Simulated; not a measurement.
# Zn10Cd5, PBE: a self-consistent calculation at fixed positions

Program: an electronic-structure code (development build), plane waves with its own PAW datasets. The cell is a known structure type with other elements put in, then strained and with its atoms displaced. It was generated, and needn't be a real material.

## Input

Lengths are in Å, energies in eV and positions fractional. Keys for the starting density, mixing and convergence are left out.

```yaml
crystal:
  lattice:
    - [3.374284, -0.001055, -4.0e-06]
    - [-1.688055, 2.916761, -0.001037]
    - [-1.687478, 0.962936, 27.155766]
  atoms:
    - { symbol: Zn, position: [0.37802, 0.667396, 0.037996] }
    - { symbol: Zn, position: [0.643364, 0.279273, 0.955311] }
    - { symbol: Cd, position: [0.977054, 0.04967, 0.003765] }
    - { symbol: Zn, position: [0.072983, 0.902444, 0.252588] }
    - { symbol: Zn, position: [0.832276, 0.025165, 0.742152] }
    - { symbol: Zn, position: [0.74218, 0.155537, 0.352197] }
    - { symbol: Zn, position: [0.237859, 0.782178, 0.651418] }
    - { symbol: Cd, position: [0.486851, 0.556678, 0.404165] }
    - { symbol: Cd, position: [0.552271, 0.483766, 0.598253] }
    - { symbol: Zn, position: [0.169286, 0.901207, 0.453654] }
    - { symbol: Zn, position: [0.778329, 0.146082, 0.549119] }
    - { symbol: Zn, position: [0.840046, 0.256418, 0.149771] }
    - { symbol: Zn, position: [0.239547, 0.723391, 0.84673] }
    - { symbol: Cd, position: [0.413576, 0.625395, 0.201827] }
    - { symbol: Cd, position: [0.647752, 0.343819, 0.806764] }
kpoints:
  mp_grid: { grid: [6, 6, 1], shift: [0.5, 0.5, 0.5] }
magnetization:
  spin_polarized: false
scf:
  occupations: { method: fermi_dirac }
  lower_state_search: "off"
hamiltonian:
  pseudopotentials: { kind: paw }
  xc: pbe
basis:
  ecutwfc: 420
```

## Result

- Free energy: -74441.2880 eV per cell, -4962.7525 eV per atom (its zero depends on the PAW datasets)
- Energy extrapolated to zero smearing: -74441.2073 eV per cell
- Valence electrons: 220
- k-points at the start of the run: 18
- Spin: not polarised

Electrons near each atom are the smooth valence density's integral over a sphere (radii in Å: Zn 1.40, Cd 1.40). The spheres may overlap, only waves up to 11 Å⁻¹ are summed, and the values aren't ionic charges.

| Atom | Electrons |
|---|---|
| Zn 1 | 12.42 |
| Zn 2 | 11.82 |
| Cd 3 | 20.09 |
| Zn 4 | 11.44 |
| Zn 5 | 11.18 |
| Zn 6 | 11.46 |
| Zn 7 | 11.37 |
| Cd 8 | 19.41 |
| Cd 9 | 19.41 |
| Zn 10 | 11.48 |
| Zn 11 | 11.57 |
| Zn 12 | 11.50 |
| Zn 13 | 12.13 |
| Cd 14 | 19.39 |
| Cd 15 | 19.58 |

Long-wave Fourier components of the smooth valence density, as its integral over the cell times exp(-iG·r), in electrons:

| h k l | d, Å | Re | Im |
|---|---|---|---|
| 0 0 1 | 27.156 | -0.61 | 0.41 |
| 0 0 2 | 13.578 | 3.62 | 0.27 |
| 0 0 3 | 9.052 | 1.04 | 1.05 |
| 0 0 4 | 6.789 | 5.07 | 0.30 |
| 0 0 5 | 5.431 | 88.4 | -7.65 |
| 0 0 6 | 4.526 | 9.57 | -4.83 |
| 0 0 7 | 3.879 | 14.8 | 3.09 |
| 0 0 8 | 3.394 | -0.36 | 4.04 |
| 0 0 9 | 3.017 | -3.70 | -8.90 |
| 1 -1 -1 | 2.920 | -32.4 | 23.0 |
| 1 0 0 | 2.918 | -20.7 | 12.8 |
| 0 1 0 | 2.914 | -3.85 | -0.51 |
| 1 -1 0 | 2.914 | -3.05 | 13.5 |
| 1 0 -1 | 2.913 | 26.8 | 2.79 |

This state isn't known to be the ground state.
